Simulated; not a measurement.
# Pd2Co2O4, PBE: a self-consistent calculation at fixed positions

Program: an electronic-structure code (development build), plane waves with its own PAW datasets. The cell is a slab in vacuum. It was generated, and needn't be a real material.

## Input

Lengths are in Å, energies in eV and positions fractional. Keys for the starting density, mixing and convergence are left out.

```yaml
crystal:
  lattice:
    - [5.010223, 0.0, 0.0]
    - [-1.74179, -5.90663, 0.0]
    - [0.0, 0.0, 18.4873929]
  atoms:
    - { symbol: Pd, position: [0.239803, 0.999876, 0.46072234] }
    - { symbol: Pd, position: [0.727009, 0.000226, 0.53813698] }
    - { symbol: Co, position: [0.737536, 0.498173, 0.46188936] }
    - { symbol: Co, position: [0.235338, 0.506087, 0.53338784] }
    - { symbol: O, position: [0.357709, 0.343946, 0.46182047] }
    - { symbol: O, position: [0.844017, 0.338586, 0.54022722] }
    - { symbol: O, position: [0.137542, 0.673893, 0.45977278] }
    - { symbol: O, position: [0.619666, 0.667776, 0.53704424] }
kpoints:
  mp_grid: { grid: [4, 3, 1], shift: [0.0, 0.0, 0.0] }
magnetization:
  spin_polarized: false
scf:
  occupations: { method: fermi_dirac }
  lower_state_search: "off"
hamiltonian:
  pseudopotentials: { kind: paw }
  xc: pbe
efield:
  axis: 3
  dipole_correction: true
  amplitude: 0.168
basis:
  ecutwfc: 420
```

## Result

- Free energy: -26459.3336 eV per cell, -3307.4167 eV per atom (its zero depends on the PAW datasets)
- Energy extrapolated to zero smearing: -26459.2195 eV per cell
- Valence electrons: 94
- k-points at the start of the run: 7
- Spin: not polarised

Electrons near each atom are the smooth valence density's integral over a sphere (radii in Å: Pd 1.40, Co 1.39, O 0.95). The spheres may overlap, only waves up to 11 Å⁻¹ are summed, and the values aren't ionic charges.

| Atom | Electrons |
|---|---|
| Pd 1 | 17.29 |
| Pd 2 | 17.26 |
| Co 3 | 17.01 |
| Co 4 | 17.21 |
| O 5 | 5.62 |
| O 6 | 5.59 |
| O 7 | 5.63 |
| O 8 | 5.60 |

Long-wave Fourier components of the smooth valence density, as its integral over the cell times exp(-iG·r), in electrons:

| h k l | d, Å | Re | Im |
|---|---|---|---|
| 0 0 1 | 18.487 | -90.4 | -0.68 |
| 0 0 2 | 9.244 | 80.1 | 1.20 |
| 0 0 3 | 6.162 | -64.9 | -1.47 |
| 0 1 0 | 5.907 | -10.4 | 0.83 |
| 0 1 1 | 5.626 | 10.3 | -0.48 |
| 0 1 -1 | 5.626 | 10.2 | -1.14 |
| 0 1 2 | 4.977 | -9.84 | 0.15 |
| 0 1 -2 | 4.977 | -9.68 | 1.36 |
| 1 0 0 | 4.806 | -1.82 | -0.24 |
| 1 0 1 | 4.651 | -2.92 | -0.12 |
| 1 0 -1 | 4.651 | 6.45 | 0.71 |
| 0 0 4 | 4.622 | 46.8 | 1.45 |
| 1 -1 0 | 4.384 | -2.22 | -0.14 |
| 1 -1 1 | 4.266 | -11.7 | -1.42 |

This state isn't known to be the ground state.
